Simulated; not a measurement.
# O4K2F2S2, PBE: a self-consistent calculation at fixed positions

Program: an electronic-structure code (development build), plane waves with its own PAW datasets. The cell is strained, with displaced atoms. It was generated, and needn't be a real material.

## Input

Lengths are in Å, energies in eV and positions fractional. Keys for the starting density, mixing and convergence are left out.

```yaml
crystal:
  lattice:
    - [6.981556, -0.045414, 0.01095]
    - [-0.03694, 5.70798, -0.01177]
    - [-1.415516, 3.2e-05, 4.434293]
  atoms:
    - { symbol: O, position: [0.682989, 0.050592, 0.321945] }
    - { symbol: O, position: [0.3289, 0.535358, 0.665651] }
    - { symbol: O, position: [0.313167, 0.982145, 0.664115] }
    - { symbol: O, position: [0.669323, 0.460334, 0.311029] }
    - { symbol: K, position: [0.293849, 0.244849, 0.176493] }
    - { symbol: K, position: [0.722254, 0.742877, 0.846895] }
    - { symbol: F, position: [0.889366, 0.264891, 0.796392] }
    - { symbol: F, position: [0.103299, 0.733327, 0.211501] }
    - { symbol: S, position: [0.826252, 0.250459, 0.410834] }
    - { symbol: S, position: [0.158848, 0.743676, 0.567266] }
kpoints:
  mp_grid: { grid: [3, 3, 4], shift: [0.0, 0.5, 0.0] }
magnetization:
  spin_polarized: false
scf:
  occupations: { method: fermi_dirac }
  lower_state_search: "off"
hamiltonian:
  pseudopotentials: { kind: paw }
  xc: pbe
basis:
  ecutwfc: 420
```

## Result

- Free energy: -8766.5433 eV per cell, -876.6543 eV per atom (its zero depends on the PAW datasets)
- Energy extrapolated to zero smearing: -8766.5433 eV per cell
- Valence electrons: 68
- k-points at the start of the run: 19
- Spin: not polarised

Electrons near each atom are the smooth valence density's integral over a sphere (radii in Å: O 0.95, K 1.40, F 0.96, S 1.32). The spheres may overlap, only waves up to 11 Å⁻¹ are summed, and the values aren't ionic charges.

| Atom | Electrons |
|---|---|
| O 1 | 5.88 |
| O 2 | 5.65 |
| O 3 | 5.61 |
| O 4 | 5.73 |
| K 5 | 7.84 |
| K 6 | 7.82 |
| F 7 | 6.73 |
| F 8 | 6.81 |
| S 9 | 7.41 |
| S 10 | 6.88 |

Long-wave Fourier components of the smooth valence density, as its integral over the cell times exp(-iG·r), in electrons:

| h k l | d, Å | Re | Im |
|---|---|---|---|
| 1 0 0 | 6.654 | 1.64 | 0.52 |
| 0 1 0 | 5.708 | -1.63 | -1.37 |
| 0 0 1 | 4.436 | -6.43 | -1.53 |
| 1 -1 0 | 4.362 | -5.60 | -2.17 |
| 1 0 -1 | 4.348 | 0.36 | 1.41 |
| 1 1 0 | 4.303 | 5.19 | 0.93 |
| 0 1 -1 | 3.510 | 4.88 | 0.59 |
| 0 1 1 | 3.496 | -6.04 | 0.46 |
| 1 -1 -1 | 3.467 | 19.6 | -0.84 |
| 1 1 -1 | 3.451 | -22.1 | -0.09 |
| 2 0 0 | 3.327 | -21.5 | 0.72 |
| 1 0 1 | 3.263 | 3.87 | 2.60 |
| 2 0 -1 | 3.160 | 20.1 | 0.28 |
| 2 -1 0 | 2.891 | -16.5 | -0.73 |

This state isn't known to be the ground state.
